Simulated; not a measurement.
# La2In2Zn10, PBE: a self-consistent calculation at fixed positions

Program: an electronic-structure code (development build), plane waves with its own PAW datasets. The cell is a known structure type with other elements put in, then strained and with its atoms displaced. It was generated, and needn't be a real material.

## Input

Lengths are in Å, energies in eV and positions fractional. Keys for the starting density, mixing and convergence are left out.

```yaml
crystal:
  lattice:
    - [5.199174, -0.004831, -0.077394]
    - [-2.603771, 4.591162, 0.008381]
    - [-2.755756, 1.461991, 10.553423]
  atoms:
    - { symbol: La, position: [0.026568, 0.024304, 0.990093] }
    - { symbol: La, position: [0.540468, 0.523428, 0.506075] }
    - { symbol: In, position: [0.373208, 0.561759, 0.190025] }
    - { symbol: In, position: [0.588664, 0.429678, 0.837107] }
    - { symbol: Zn, position: [0.226679, 0.869484, 0.492938] }
    - { symbol: Zn, position: [0.848763, 0.157715, 0.491822] }
    - { symbol: Zn, position: [0.622567, 0.267367, 0.081563] }
    - { symbol: Zn, position: [0.329448, 0.692056, 0.909207] }
    - { symbol: Zn, position: [0.434489, 0.085389, 0.27808] }
    - { symbol: Zn, position: [0.959837, 0.0918, 0.300978] }
    - { symbol: Zn, position: [0.961765, 0.621615, 0.297464] }
    - { symbol: Zn, position: [0.007418, 0.379231, 0.727644] }
    - { symbol: Zn, position: [0.076907, 0.939061, 0.690009] }
    - { symbol: Zn, position: [0.581009, 0.894983, 0.692379] }
kpoints:
  mp_grid: { grid: [4, 4, 2], shift: [0.0, 0.0, 0.0] }
magnetization:
  spin_polarized: false
scf:
  occupations: { method: fermi_dirac }
  lower_state_search: "off"
hamiltonian:
  pseudopotentials: { kind: paw }
  xc: pbe
basis:
  ecutwfc: 420
```

## Result

- Free energy: -56887.3131 eV per cell, -4063.3795 eV per atom (its zero depends on the PAW datasets)
- Energy extrapolated to zero smearing: -56887.2105 eV per cell
- Valence electrons: 168
- k-points at the start of the run: 20
- Spin: not polarised

Electrons near each atom are the smooth valence density's integral over a sphere (radii in Å: La 1.40, In 1.40, Zn 1.40). The spheres may overlap, only waves up to 11 Å⁻¹ are summed, and the values aren't ionic charges.

| Atom | Electrons |
|---|---|
| La 1 | 8.30 |
| La 2 | 8.34 |
| In 3 | 11.56 |
| In 4 | 11.60 |
| Zn 5 | 11.53 |
| Zn 6 | 11.47 |
| Zn 7 | 11.38 |
| Zn 8 | 11.29 |
| Zn 9 | 11.55 |
| Zn 10 | 11.51 |
| Zn 11 | 11.42 |
| Zn 12 | 11.40 |
| Zn 13 | 11.40 |
| Zn 14 | 11.57 |

Long-wave Fourier components of the smooth valence density, as its integral over the cell times exp(-iG·r), in electrons:

| h k l | d, Å | Re | Im |
|---|---|---|---|
| 0 0 1 | 10.521 | -11.4 | -0.87 |
| 0 0 2 | 5.260 | -19.3 | 3.87 |
| 0 1 0 | 4.549 | 9.31 | -2.87 |
| 1 -1 -1 | 4.493 | 13.7 | -3.94 |
| 1 0 0 | 4.453 | 0.48 | -4.26 |
| 0 1 1 | 4.390 | -27.2 | -6.22 |
| 1 0 -1 | 4.381 | -15.5 | -3.52 |
| 1 -1 0 | 4.329 | -9.20 | 0.89 |
| 0 1 -1 | 3.990 | -9.71 | -2.71 |
| 1 -1 -2 | 3.959 | -4.44 | -2.43 |
| 1 0 1 | 3.868 | -19.2 | -2.16 |
| 1 0 -2 | 3.732 | -9.53 | -4.54 |
| 0 1 2 | 3.688 | 1.18 | -7.13 |
| 1 -1 1 | 3.646 | -6.68 | -0.68 |

This state isn't known to be the ground state.
